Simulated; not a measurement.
# As4Pb2HgS9, a composed functional: a self-consistent calculation at fixed positions

Program: an electronic-structure code (development build), plane waves with its own PAW datasets. The cell is a known structure type with other elements put in, then strained and with its atoms displaced. It was generated, and needn't be a real material.

## Input

Lengths are in Å, energies in eV and positions fractional. Keys for the starting density, mixing and convergence are left out.

```yaml
crystal:
  lattice:
    - [-0.051026, 3.892751, -0.032583]
    - [6.310383, -2.030058, 0.024157]
    - [2.463499, 0.088218, -14.499536]
  atoms:
    - { symbol: As, position: [0.716866, 0.481556, 0.888851] }
    - { symbol: As, position: [0.231654, 0.485529, 0.14107] }
    - { symbol: As, position: [0.354081, 0.700906, 0.565961] }
    - { symbol: As, position: [0.692868, 0.316464, 0.441087] }
    - { symbol: Pb, position: [0.055254, 0.102199, 0.671826] }
    - { symbol: Pb, position: [0.938626, 0.939559, 0.314163] }
    - { symbol: Hg, position: [0.009043, 0.991959, 0.99246] }
    - { symbol: S, position: [0.611451, 0.275045, 0.040239] }
    - { symbol: S, position: [0.370879, 0.726828, 0.96609] }
    - { symbol: S, position: [0.066121, 0.215867, 0.845062] }
    - { symbol: S, position: [0.889343, 0.784652, 0.159623] }
    - { symbol: S, position: [0.0035, 0.995532, 0.503351] }
    - { symbol: S, position: [0.709009, 0.384113, 0.620128] }
    - { symbol: S, position: [0.281965, 0.582256, 0.391479] }
    - { symbol: S, position: [0.420903, 0.815119, 0.723265] }
    - { symbol: S, position: [0.556909, 0.174699, 0.275885] }
kpoints:
  mp_grid: { grid: [5, 3, 2], shift: [0.0, 0.0, 0.5] }
magnetization:
  spin_polarized: false
scf:
  occupations: { method: gaussian, width: 0.0358 }
  lower_state_search: "off"
hamiltonian:
  pseudopotentials: { kind: paw }
  xc: { exchange: r2scan, correlation: pbesol }
basis:
  ecutwfc: 500
```

## Result

- Free energy: -65369.5768 eV per cell, -4085.5986 eV per atom (its zero depends on the PAW datasets)
- Energy extrapolated to zero smearing: -65369.5768 eV per cell
- Valence electrons: 162
- k-points at the start of the run: 15
- Spin: not polarised

Electrons near each atom are the smooth valence density's integral over a sphere (radii in Å: As 1.40, Pb 1.40, Hg 1.40, S 1.32). The spheres may overlap, only waves up to 11 Å⁻¹ are summed, and the values aren't ionic charges.

| Atom | Electrons |
|---|---|
| As 1 | 13.58 |
| As 2 | 13.40 |
| As 3 | 13.60 |
| As 4 | 13.63 |
| Pb 5 | 12.05 |
| Pb 6 | 12.13 |
| Hg 7 | 18.64 |
| S 8 | 5.25 |
| S 9 | 5.22 |
| S 10 | 5.30 |
| S 11 | 5.25 |
| S 12 | 5.29 |
| S 13 | 5.28 |
| S 14 | 5.24 |
| S 15 | 5.29 |
| S 16 | 5.43 |

Long-wave Fourier components of the smooth valence density, as its integral over the cell times exp(-iG·r), in electrons:

| h k l | d, Å | Re | Im |
|---|---|---|---|
| 0 0 1 | 14.501 | 2.45 | -0.78 |
| 0 0 2 | 7.250 | 23.7 | -1.03 |
| 0 1 0 | 6.196 | 3.78 | -4.47 |
| 0 1 1 | 6.074 | 0.68 | 1.72 |
| 0 1 -1 | 5.383 | -1.81 | -0.69 |
| 0 1 2 | 5.153 | 6.81 | 1.89 |
| 0 0 3 | 4.834 | 12.6 | 10.4 |
| 0 1 -2 | 4.365 | -12.6 | 0.89 |
| 0 1 3 | 4.162 | 27.4 | 2.81 |
| 1 -1 0 | 3.744 | 14.8 | 2.77 |
| 1 0 0 | 3.682 | 15.6 | 0.89 |
| 1 -1 -1 | 3.655 | 17.4 | -5.22 |
| 1 0 1 | 3.626 | 13.2 | -3.11 |
| 0 0 4 | 3.625 | -8.42 | 10.7 |

This state isn't known to be the ground state.
